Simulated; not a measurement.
# SbRhMn, PBE: a self-consistent calculation at fixed positions

Program: an electronic-structure code (development build), plane waves with its own PAW datasets. The cell is strained, with displaced atoms. It was generated, and needn't be a real material.

## Input

Lengths are in Å, energies in eV and positions fractional. Keys for the starting density, mixing and convergence are left out.

```yaml
crystal:
  lattice:
    - [-0.071916, 3.014715, 2.948168]
    - [3.001562, -0.118199, 2.994451]
    - [2.977994, 3.037429, -0.09463]
  atoms:
    - { symbol: Sb, position: [0.953749, 0.990802, 0.003573] }
    - { symbol: Rh, position: [0.257611, 0.274339, 0.257494] }
    - { symbol: Mn, position: [0.50174, 0.491832, 0.512487] }
kpoints:
  mp_grid: { grid: [5, 5, 5], shift: [0.5, 0.5, 0.0] }
magnetization:
  spin_polarized: false
scf:
  occupations: { method: fermi_dirac }
  lower_state_search: "off"
hamiltonian:
  pseudopotentials: { kind: paw }
  xc: pbe
basis:
  ecutwfc: 420
```

## Result

- Free energy: -16785.3210 eV per cell, -5595.1070 eV per atom (its zero depends on the PAW datasets)
- Energy extrapolated to zero smearing: -16785.1967 eV per cell
- Valence electrons: 47
- k-points at the start of the run: 63
- Spin: not polarised

Electrons near each atom are the smooth valence density's integral over a sphere (radii in Å: Sb 1.40, Rh 1.40, Mn 1.40). The spheres may overlap, only waves up to 11 Å⁻¹ are summed, and the values aren't ionic charges.

| Atom | Electrons |
|---|---|
| Sb 1 | 13.26 |
| Rh 2 | 16.52 |
| Mn 3 | 14.36 |

Long-wave Fourier components of the smooth valence density, as its integral over the cell times exp(-iG·r), in electrons:

| h k l | d, Å | Re | Im |
|---|---|---|---|
| 0 1 0 | 3.583 | -3.21 | -12.1 |
| 0 0 1 | 3.549 | -1.89 | -11.4 |
| 1 0 0 | 3.514 | -2.39 | -9.04 |
| 1 1 1 | 3.404 | 1.00 | 15.0 |
| 1 0 1 | 3.082 | 8.32 | 2.49 |
| 0 1 1 | 3.024 | 8.76 | 2.18 |
| 1 1 0 | 3.016 | 8.22 | 5.61 |
| 0 1 -1 | 2.207 | 22.3 | 0.78 |
| 1 -1 0 | 2.194 | 22.0 | 1.77 |
| 1 0 -1 | 2.154 | 21.5 | 2.48 |
| 1 1 2 | 2.125 | 20.9 | -1.15 |
| 1 2 1 | 2.118 | 20.4 | -0.36 |
| 2 1 1 | 2.107 | 19.8 | 1.11 |
| 1 -1 1 | 1.890 | -1.36 | -3.86 |

This state isn't known to be the ground state.
